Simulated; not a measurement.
# CrO3K, r2SCAN with spin-orbit coupling: a self-consistent calculation at fixed positions

Program: an electronic-structure code (development build), plane waves with its own PAW datasets. The cell is a known structure type with other elements put in, then strained and with its atoms displaced. It was generated, and needn't be a real material.

## Input

Lengths are in Å, energies in eV and positions fractional. Keys for the starting density, mixing and convergence are left out.

```yaml
crystal:
  lattice:
    - [4.101865, -0.019224, -0.005198]
    - [-0.019224, 4.064666, -0.010801]
    - [-0.005198, -0.010801, 4.082038]
  atoms:
    - { symbol: Cr, position: [0.503368, 0.488778, 0.509869], spin: 3, spin_axis: [-0.00127, -0.00265, 1.0] }
    - { symbol: O, position: [0.497474, 0.530487, 0.005204] }
    - { symbol: O, position: [0.976961, 0.513396, 0.493092] }
    - { symbol: O, position: [0.500102, 0.010697, 0.488064] }
    - { symbol: K, position: [0.984303, 0.004957, 0.008481] }
kpoints:
  mp_grid: { grid: [5, 5, 5], shift: [0.0, 0.5, 0.0] }
magnetization:
  noncollinear: true
  spin_orbit: true
scf:
  occupations: { method: fermi_dirac }
hamiltonian:
  pseudopotentials: { kind: paw_fr }
  xc: r2scan
basis:
  ecutwfc: 500
```

## Result

- Free energy: -6629.2300 eV per cell, -1325.8460 eV per atom (its zero depends on the PAW datasets)
- Energy extrapolated to zero smearing: -6629.1631 eV per cell
- Valence electrons: 41
- k-points at the start of the run: 125
- Spin: spinor wavefunctions
- Total spin moment of the cell: about (0.0, 0.0, 1.0) μB

Electrons near each atom are the smooth valence density's integral over a sphere (radii in Å: Cr 1.40, O 0.95, K 1.40). The spheres may overlap, only waves up to 11 Å⁻¹ are summed, and the values aren't ionic charges. The spin moments are the program's own, under a smooth weight round each atom that overlaps its neighbours', so an atom can show some of a neighbour's spin and they needn't add up to the total.

| Atom | Electrons | Spin moment (x, y, z), μB |
|---|---|---|
| Cr 1 | 13.51 | 0.00, -0.01, 1.91 |
| O 2 | 5.53 | 0.00, 0.00, -0.24 |
| O 3 | 5.54 | 0.00, 0.00, -0.22 |
| O 4 | 5.54 | 0.00, 0.00, -0.21 |
| K 5 | 7.88 | 0.00, 0.00, 0.00 |

Long-wave Fourier components of the smooth valence density, as its integral over the cell times exp(-iG·r), in electrons:

| h k l | d, Å | Re | Im |
|---|---|---|---|
| 1 0 0 | 4.102 | -9.61 | 1.54 |
| 0 0 1 | 4.082 | -9.49 | -0.45 |
| 0 1 0 | 4.064 | -9.38 | 0.11 |
| 1 -1 0 | 2.901 | 9.40 | -0.62 |
| 1 0 -1 | 2.897 | 9.38 | 0.10 |
| 1 0 1 | 2.890 | 9.44 | -0.97 |
| 0 1 -1 | 2.888 | 9.39 | 2.07 |
| 1 1 0 | 2.874 | 9.30 | 0.04 |
| 0 1 1 | 2.873 | 9.45 | 0.44 |
| 1 -1 1 | 2.367 | 6.99 | 3.67 |
| 1 -1 -1 | 2.362 | 6.90 | 2.49 |
| 1 1 -1 | 2.356 | 7.03 | -1.37 |
| 1 1 1 | 2.344 | 6.94 | -0.19 |
| 2 0 0 | 2.051 | 18.8 | 1.29 |

This state isn't known to be the ground state.
